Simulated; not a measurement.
# K2PdCl4, PBEsol: a self-consistent calculation at fixed positions

Program: an electronic-structure code (development build), plane waves with its own PAW datasets. The cell matches entry 1010082 of the Crystallography Open Database, at 1.020 times its volume per atom.

## Input

Lengths are in Å, energies in eV and positions fractional. Keys for the starting density, mixing and convergence are left out.

```yaml
crystal:
  lattice:
    - [7.08706534, 0.0, 0.0]
    - [0.0, 7.08706534, 0.0]
    - [0.0, 0.0, 4.12741021]
  atoms:
    - { symbol: K, position: [0.0, 0.5, 0.5] }
    - { symbol: K, position: [0.5, 0.0, 0.5] }
    - { symbol: Pd, position: [0.0, 0.0, 0.0] }
    - { symbol: Cl, position: [0.23, 0.23, 0.0] }
    - { symbol: Cl, position: [0.77, 0.23, 0.0] }
    - { symbol: Cl, position: [0.77, 0.77, 0.0] }
    - { symbol: Cl, position: [0.23, 0.77, 0.0] }
kpoints:
  mp_grid: { grid: [3, 3, 4], shift: [0.0, 0.0, 0.0] }
magnetization:
  spin_polarized: false
scf:
  occupations: { method: fermi_dirac }
  lower_state_search: "off"
hamiltonian:
  pseudopotentials: { kind: paw }
  xc: pbesol
basis:
  ecutwfc: 420
```

## Result

- Free energy: -14191.5822 eV per cell, -2027.3689 eV per atom (its zero depends on the PAW datasets)
- Energy extrapolated to zero smearing: -14191.5821 eV per cell
- Valence electrons: 64
- k-points at the start of the run: 9
- Spin: not polarised

Electrons near each atom are the smooth valence density's integral over a sphere (radii in Å: K 1.40, Pd 1.40, Cl 1.28). The spheres may overlap, only waves up to 11 Å⁻¹ are summed, and the values aren't ionic charges.

| Atom | Electrons |
|---|---|
| K 1 | 7.81 |
| K 2 | 7.81 |
| Pd 3 | 17.43 |
| Cl 4 | 6.23 |
| Cl 5 | 6.23 |
| Cl 6 | 6.23 |
| Cl 7 | 6.23 |

Long-wave Fourier components of the smooth valence density, as its integral over the cell times exp(-iG·r), in electrons:

| h k l | d, Å | Re | Im |
|---|---|---|---|
| 0 1 0 | 7.087 | 19.6 | 0.00 |
| 1 0 0 | 7.087 | 19.6 | 0.00 |
| 1 1 0 | 5.011 | 1.52 | 0.00 |
| 1 -1 0 | 5.011 | 1.52 | 0.00 |
| 0 0 1 | 4.127 | 20.9 | 0.00 |
| 0 1 1 | 3.567 | 15.1 | 0.00 |
| 0 1 -1 | 3.567 | 15.1 | 0.00 |
| 1 0 1 | 3.567 | 15.1 | 0.00 |
| 1 0 -1 | 3.567 | 15.1 | 0.00 |
| 0 2 0 | 3.543 | 7.82 | 0.00 |
| 2 0 0 | 3.543 | 7.82 | 0.00 |
| 1 1 1 | 3.186 | 22.8 | 0.00 |
| 1 1 -1 | 3.186 | 22.8 | 0.00 |
| 1 -1 1 | 3.186 | 22.8 | 0.00 |

This state isn't known to be the ground state.
